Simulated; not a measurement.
# Rb2Cu2Se8Nb4, PBEsol: a self-consistent calculation at fixed positions

Program: an electronic-structure code (development build), plane waves with its own PAW datasets. The cell is a known structure type with other elements put in, at an estimated volume. It was generated, and needn't be a real material.

## Input

Lengths are in Å, energies in eV and positions fractional. Keys for the starting density, mixing and convergence are left out.

```yaml
crystal:
  lattice:
    - [4.028827, 0.0, 0.0]
    - [2.014414, -6.889666, 0.0]
    - [0.0, 0.0, -13.905492]
  atoms:
    - { symbol: Rb, position: [0.10941, 0.78118, 0.75] }
    - { symbol: Rb, position: [0.89059, 0.21882, 0.25] }
    - { symbol: Cu, position: [0.83772, 0.32456, 0.75] }
    - { symbol: Cu, position: [0.16228, 0.67544, 0.25] }
    - { symbol: Se, position: [0.43016, 0.13968, 0.75] }
    - { symbol: Se, position: [0.56984, 0.86032, 0.25] }
    - { symbol: Se, position: [0.0, 0.0, 0.0] }
    - { symbol: Se, position: [0.0, 0.0, 0.5] }
    - { symbol: Nb, position: [0.36564, 0.26872, 0.93742] }
    - { symbol: Nb, position: [0.63436, 0.73128, 0.43742] }
    - { symbol: Nb, position: [0.63436, 0.73128, 0.06258] }
    - { symbol: Nb, position: [0.36564, 0.26872, 0.56258] }
    - { symbol: Se, position: [0.26338, 0.47324, 0.38842] }
    - { symbol: Se, position: [0.73662, 0.52676, 0.88842] }
    - { symbol: Se, position: [0.73662, 0.52676, 0.61158] }
    - { symbol: Se, position: [0.26338, 0.47324, 0.11158] }
kpoints:
  mp_grid: { grid: [5, 3, 2], shift: [0.5, 0.5, 0.5] }
magnetization:
  spin_polarized: false
scf:
  occupations: { method: methfessel_paxton, width: 0.2171 }
  lower_state_search: "off"
hamiltonian:
  pseudopotentials: { kind: paw }
  xc: pbesol
basis:
  ecutwfc: 420
```

## Result

- Free energy: -80993.1862 eV per cell, -5062.0741 eV per atom (its zero depends on the PAW datasets)
- Energy extrapolated to zero smearing: -80993.1689 eV per cell
- Valence electrons: 236
- k-points at the start of the run: 8
- Spin: not polarised

Electrons near each atom are the smooth valence density's integral over a sphere (radii in Å: Rb 1.40, Cu 1.40, Se 1.40, Nb 1.40). The spheres may overlap, only waves up to 11 Å⁻¹ are summed, and the values aren't ionic charges.

| Atom | Electrons |
|---|---|
| Rb 1 | 7.54 |
| Rb 2 | 7.54 |
| Cu 3 | 18.74 |
| Cu 4 | 18.74 |
| Se 5 | 15.13 |
| Se 6 | 15.13 |
| Se 7 | 14.94 |
| Se 8 | 14.94 |
| Nb 9 | 10.99 |
| Nb 10 | 10.99 |
| Nb 11 | 10.99 |
| Nb 12 | 10.99 |
| Se 13 | 15.11 |
| Se 14 | 15.11 |
| Se 15 | 15.11 |
| Se 16 | 15.11 |

Long-wave Fourier components of the smooth valence density, as its integral over the cell times exp(-iG·r), in electrons:

| h k l | d, Å | Re | Im |
|---|---|---|---|
| 0 0 2 | 6.953 | -9.25 | 0.00 |
| 0 1 0 | 6.890 | -28.3 | 0.00 |
| 0 1 1 | 6.173 | 49.8 | 0.00 |
| 0 1 -1 | 6.173 | -49.8 | 0.00 |
| 0 1 2 | 4.894 | 10.4 | 0.00 |
| 0 1 -2 | 4.894 | 10.4 | 0.00 |
| 1 0 0 | 3.867 | 0.88 | 0.00 |
| 1 1 0 | 3.867 | 0.88 | 0.00 |
| 0 1 3 | 3.846 | -13.5 | 0.00 |
| 0 1 -3 | 3.846 | 13.5 | 0.00 |
| 1 0 1 | 3.726 | -32.0 | 0.00 |
| 1 0 -1 | 3.726 | 32.0 | 0.00 |
| 1 1 1 | 3.726 | 32.0 | 0.00 |
| 1 1 -1 | 3.726 | -32.0 | 0.00 |

This state isn't known to be the ground state.
